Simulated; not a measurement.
# K4Ni2O4, r2SCAN +U: a self-consistent calculation at fixed positions

Program: an electronic-structure code (development build), plane waves with its own PAW datasets. The cell matches entry 1530497 of the Crystallography Open Database, at 0.968 times its volume per atom.

## Input

Lengths are in Å, energies in eV and positions fractional. Keys for the starting density, mixing and convergence are left out.

```yaml
crystal:
  lattice:
    - [0.0, 3.91015726, 0.0]
    - [1.95507863, -1.95507863, 6.34994977]
    - [-3.91015726, 0.0, 12.69989954]
  atoms:
    - { symbol: K, position: [0.3287, 0.6574, 0.3287] }
    - { symbol: K, position: [0.8287, 0.6574, 0.8287] }
    - { symbol: K, position: [0.1713, 0.3426, 0.1713] }
    - { symbol: K, position: [0.6713, 0.3426, 0.6713] }
    - { symbol: Ni, position: [0.0, 0.0, 0.0] }
    - { symbol: Ni, position: [0.5, 0.0, 0.5] }
    - { symbol: O, position: [0.4343, 0.8686, 0.4343] }
    - { symbol: O, position: [0.9343, 0.8686, 0.9343] }
    - { symbol: O, position: [0.0657, 0.1314, 0.0657] }
    - { symbol: O, position: [0.5657, 0.1314, 0.5657] }
kpoints:
  mp_grid: { grid: [5, 5, 3], shift: [0.0, 0.5, 0.0] }
magnetization:
  spin_polarized: true
scf:
  occupations: { method: fermi_dirac }
hamiltonian:
  pseudopotentials: { kind: paw }
  xc: r2scan
  hubbard:
    projectors: all-electron-ortho-atomic
    sites: [{ species: Ni, l: d, u_eff: 3.12 }]
basis:
  ecutwfc: 500
```

## Result

- Free energy: -20135.4389 eV per cell, -2013.5439 eV per atom (its zero depends on the PAW datasets)
- Energy extrapolated to zero smearing: -20135.4389 eV per cell
- Valence electrons: 96
- k-points at the start of the run: 38 (the crystal's symmetry wasn't imposed)
- Spin: collinear
- Total spin moment of the cell: about 0.0 μB

Electrons near each atom are the smooth valence density's integral over a sphere (radii in Å: K 1.40, Ni 1.38, O 0.95). The spheres may overlap, only waves up to 11 Å⁻¹ are summed, and the values aren't ionic charges. The spin moments are the program's own, from other spheres that don't overlap.

| Atom | Electrons | Spin moment, μB |
|---|---|---|
| K 1 | 7.87 | 0.00 |
| K 2 | 7.87 | 0.00 |
| K 3 | 7.87 | 0.00 |
| K 4 | 7.87 | 0.00 |
| Ni 5 | 18.78 | -1.36 |
| Ni 6 | 18.78 | 1.36 |
| O 7 | 5.72 | 0.25 |
| O 8 | 5.72 | -0.25 |
| O 9 | 5.72 | -0.25 |
| O 10 | 5.72 | 0.25 |

Long-wave Fourier components of the smooth valence density, as its integral over the cell times exp(-iG·r), in electrons:

| h k l | d, Å | Re | Im |
|---|---|---|---|
| 0 1 2 | 6.350 | 19.4 | 0.00 |
| 0 0 2 | 3.737 | 30.2 | 0.00 |
| 0 1 0 | 3.737 | 30.2 | 0.00 |
| 1 0 1 | 3.737 | 30.2 | 0.00 |
| 1 -1 -1 | 3.737 | 30.2 | 0.00 |
| 0 2 4 | 3.175 | -5.80 | 0.00 |
| 0 1 4 | 2.872 | 31.6 | 0.00 |
| 0 2 2 | 2.872 | 31.6 | 0.00 |
| 1 1 3 | 2.872 | 31.6 | 0.00 |
| 1 -2 -3 | 2.872 | 31.6 | 0.00 |
| 1 0 -1 | 2.765 | 61.5 | 0.00 |
| 1 -1 1 | 2.765 | 61.5 | 0.00 |
| 1 0 3 | 2.535 | 16.4 | 0.00 |
| 1 1 1 | 2.535 | 16.4 | 0.00 |

This state isn't known to be the ground state.
